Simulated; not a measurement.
# Lu2Ni4, PBEsol: a self-consistent calculation at fixed positions

Program: an electronic-structure code (development build), plane waves with its own PAW datasets. The cell is a known structure type with other elements put in, then strained and with its atoms displaced. It was generated, and needn't be a real material.

## Input

Lengths are in Å, energies in eV and positions fractional. Keys for the starting density, mixing and convergence are left out.

```yaml
crystal:
  lattice:
    - [-0.019441, 3.411372, 3.39632]
    - [3.470134, -0.047611, 3.42449]
    - [3.427933, 3.397341, -0.00541]
  atoms:
    - { symbol: Lu, position: [0.994782, 0.005542, 0.995427] }
    - { symbol: Lu, position: [0.215182, 0.263375, 0.278733] }
    - { symbol: Ni, position: [0.621841, 0.6056, 0.641863] }
    - { symbol: Ni, position: [0.123902, 0.662734, 0.604061] }
    - { symbol: Ni, position: [0.65275, 0.641154, 0.113106] }
    - { symbol: Ni, position: [0.615227, 0.125227, 0.650023] }
kpoints:
  mp_grid: { grid: [5, 5, 5], shift: [0.0, 0.0, 0.0] }
magnetization:
  spin_polarized: false
scf:
  occupations: { method: cold, width: 0.0273 }
  lower_state_search: "off"
hamiltonian:
  pseudopotentials: { kind: paw }
  xc: pbesol
basis:
  ecutwfc: 420
```

## Result

- Free energy: -52445.4798 eV per cell, -8740.9133 eV per atom (its zero depends on the PAW datasets)
- Energy extrapolated to zero smearing: -52445.4797 eV per cell
- Valence electrons: 122
- k-points at the start of the run: 63
- Spin: not polarised

Electrons near each atom are the smooth valence density's integral over a sphere (radii in Å: Lu 1.40, Ni 1.38). The spheres may overlap, only waves up to 11 Å⁻¹ are summed, and the values aren't ionic charges.

| Atom | Electrons |
|---|---|
| Lu 1 | 23.25 |
| Lu 2 | 23.25 |
| Ni 3 | 18.09 |
| Ni 4 | 18.09 |
| Ni 5 | 18.09 |
| Ni 6 | 18.09 |

Long-wave Fourier components of the smooth valence density, as its integral over the cell times exp(-iG·r), in electrons:

| h k l | d, Å | Re | Im |
|---|---|---|---|
| 0 1 0 | 4.010 | -0.70 | 3.01 |
| 1 0 0 | 3.966 | 3.78 | 3.79 |
| 0 0 1 | 3.945 | -2.88 | 4.64 |
| 1 1 1 | 3.936 | -5.23 | 3.69 |
| 0 1 1 | 3.458 | 2.04 | 4.65 |
| 1 0 1 | 3.428 | -3.22 | 0.34 |
| 1 1 0 | 3.413 | 0.71 | -2.24 |
| 1 -1 0 | 2.457 | 29.6 | -0.36 |
| 1 2 1 | 2.437 | 28.7 | -10.4 |
| 0 1 -1 | 2.430 | 28.9 | -0.90 |
| 1 0 -1 | 2.421 | 28.6 | 14.4 |
| 1 1 2 | 2.413 | 28.9 | -2.76 |
| 2 1 1 | 2.407 | 28.5 | -0.97 |
| 0 2 1 | 2.097 | 34.2 | 24.8 |

This state isn't known to be the ground state.
